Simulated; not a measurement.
# Ba3In2Cl2O5, PBEsol with spin-orbit coupling: a self-consistent calculation at fixed positions

Program: an electronic-structure code (development build), plane waves with its own PAW datasets. The cell matches entry 2002522 of the Crystallography Open Database, at 1.027 times its volume per atom.

## Input

Lengths are in Å, energies in eV and positions fractional. Keys for the starting density, mixing and convergence are left out.

```yaml
crystal:
  lattice:
    - [0.0, 4.274221, 0.0]
    - [4.274221, 0.0, 0.0]
    - [2.13711, 2.13711, -12.577262]
  atoms:
    - { symbol: Ba, position: [0.5, 0.5, 0.0] }
    - { symbol: Ba, position: [0.3386, 0.3386, 0.3228] }
    - { symbol: Ba, position: [0.6614, 0.6614, 0.6772] }
    - { symbol: In, position: [0.0822, 0.0822, 0.8356] }
    - { symbol: In, position: [0.9178, 0.9178, 0.1644] }
    - { symbol: Cl, position: [0.2053, 0.2053, 0.5894] }
    - { symbol: Cl, position: [0.7947, 0.7947, 0.4106] }
    - { symbol: O, position: [0.594, 0.094, 0.812] }
    - { symbol: O, position: [0.094, 0.594, 0.812] }
    - { symbol: O, position: [0.406, 0.906, 0.188] }
    - { symbol: O, position: [0.906, 0.406, 0.188] }
    - { symbol: O, position: [0.0, 0.0, 0.0] }
kpoints:
  mp_grid: { grid: [4, 4, 2], shift: [0.5, 0.5, 0.5] }
magnetization:
  noncollinear: true
  spin_orbit: true
scf:
  occupations: { method: fermi_dirac, width: 0.0179 }
hamiltonian:
  pseudopotentials: { kind: paw_fr }
  xc: pbesol
basis:
  ecutwfc: 420
```

## Result

- Free energy: -33596.7943 eV per cell, -2799.7329 eV per atom (its zero depends on the PAW datasets)
- Energy extrapolated to zero smearing: -33596.7943 eV per cell
- Valence electrons: 100
- k-points at the start of the run: 10
- Spin: spinor wavefunctions, with every site's spin moment under 0.01 μB

Electrons near each atom are the smooth valence density's integral over a sphere (radii in Å: Ba 1.40, In 1.40, Cl 1.28, O 0.95). The spheres may overlap, only waves up to 11 Å⁻¹ are summed, and the values aren't ionic charges.

| Atom | Electrons |
|---|---|
| Ba 1 | 7.31 |
| Ba 2 | 7.39 |
| Ba 3 | 7.39 |
| In 4 | 11.68 |
| In 5 | 11.68 |
| Cl 6 | 6.21 |
| Cl 7 | 6.21 |
| O 8 | 5.62 |
| O 9 | 5.62 |
| O 10 | 5.62 |
| O 11 | 5.62 |
| O 12 | 5.65 |

Long-wave Fourier components of the smooth valence density, as its integral over the cell times exp(-iG·r), in electrons:

| h k l | d, Å | Re | Im |
|---|---|---|---|
| 0 0 1 | 12.577 | 17.4 | 0.00 |
| 0 0 2 | 6.289 | -17.7 | 0.00 |
| 0 1 1 | 4.214 | 13.1 | 0.00 |
| 1 0 1 | 4.214 | 13.1 | 0.00 |
| 0 1 0 | 4.214 | 13.1 | 0.00 |
| 1 0 0 | 4.214 | 13.1 | 0.00 |
| 0 0 3 | 4.192 | -15.7 | 0.00 |
| 0 1 2 | 3.808 | 3.59 | 0.00 |
| 1 0 2 | 3.808 | 3.59 | 0.00 |
| 0 1 -1 | 3.808 | 3.59 | 0.00 |
| 1 0 -1 | 3.808 | 3.59 | 0.00 |
| 0 1 3 | 3.257 | -7.69 | 0.00 |
| 1 0 3 | 3.257 | -7.69 | 0.00 |
| 0 1 -2 | 3.257 | -7.69 | 0.00 |

This state isn't known to be the ground state.
